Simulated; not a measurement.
# Rb2GeSe4, r2SCAN: a self-consistent calculation at fixed positions

Program: an electronic-structure code (development build), plane waves with its own PAW datasets. The cell is a known structure type with other elements put in, at an estimated volume. It was generated, and needn't be a real material.

## Input

Lengths are in Å, energies in eV and positions fractional. Keys for the starting density, mixing and convergence are left out.

```yaml
crystal:
  lattice:
    - [0.0, 6.054232, 0.0]
    - [6.054232, 0.0, 0.0]
    - [3.027116, 3.027116, -6.001297]
  atoms:
    - { symbol: Rb, position: [0.25, 0.75, 0.5] }
    - { symbol: Ge, position: [0.75, 0.25, 0.5] }
    - { symbol: Se, position: [0.8816, 0.3103, 0.7628] }
    - { symbol: Se, position: [0.6897, 0.6444, 0.2372] }
    - { symbol: Se, position: [0.3556, 0.9269, 0.7628] }
    - { symbol: Se, position: [0.0731, 0.1184, 0.2372] }
    - { symbol: Rb, position: [0.5, 0.5, 0.0] }
kpoints:
  mp_grid: { grid: [4, 4, 3], shift: [0.5, 0.5, 0.0] }
magnetization:
  spin_polarized: false
scf:
  occupations: { method: fermi_dirac }
  lower_state_search: "off"
hamiltonian:
  pseudopotentials: { kind: paw }
  xc: r2scan
basis:
  ecutwfc: 500
```

## Result

- Free energy: -32771.3591 eV per cell, -4681.6227 eV per atom (its zero depends on the PAW datasets)
- Energy extrapolated to zero smearing: -32771.2091 eV per cell
- Valence electrons: 96
- k-points at the start of the run: 24
- Spin: not polarised

Electrons near each atom are the smooth valence density's integral over a sphere (radii in Å: Rb 1.40, Ge 1.40, Se 1.40). The spheres may overlap, only waves up to 11 Å⁻¹ are summed, and the values aren't ionic charges.

| Atom | Electrons |
|---|---|
| Rb 1 | 7.63 |
| Ge 2 | 12.76 |
| Se 3 | 14.94 |
| Se 4 | 14.94 |
| Se 5 | 14.94 |
| Se 6 | 14.94 |
| Rb 7 | 7.61 |

Long-wave Fourier components of the smooth valence density, as its integral over the cell times exp(-iG·r), in electrons:

| h k l | d, Å | Re | Im |
|---|---|---|---|
| 0 0 1 | 6.001 | -7.78 | 0.00 |
| 0 1 0 | 5.405 | 2.35 | -10.6 |
| 0 1 1 | 5.405 | 2.35 | 10.6 |
| 1 0 0 | 5.405 | 2.35 | 10.6 |
| 1 0 1 | 5.405 | 2.35 | -10.6 |
| 1 1 1 | 4.281 | -9.66 | 0.00 |
| 1 -1 0 | 4.281 | -9.66 | 0.00 |
| 1 1 0 | 3.485 | 20.3 | -44.3 |
| 1 1 2 | 3.485 | 20.3 | 44.3 |
| 1 -1 1 | 3.485 | 20.3 | -44.3 |
| 1 -1 -1 | 3.485 | 20.3 | 44.3 |
| 0 1 2 | 3.338 | -11.1 | -0.14 |
| 0 1 -1 | 3.338 | -11.1 | 0.14 |
| 1 0 2 | 3.338 | -11.1 | 0.14 |

This state isn't known to be the ground state.
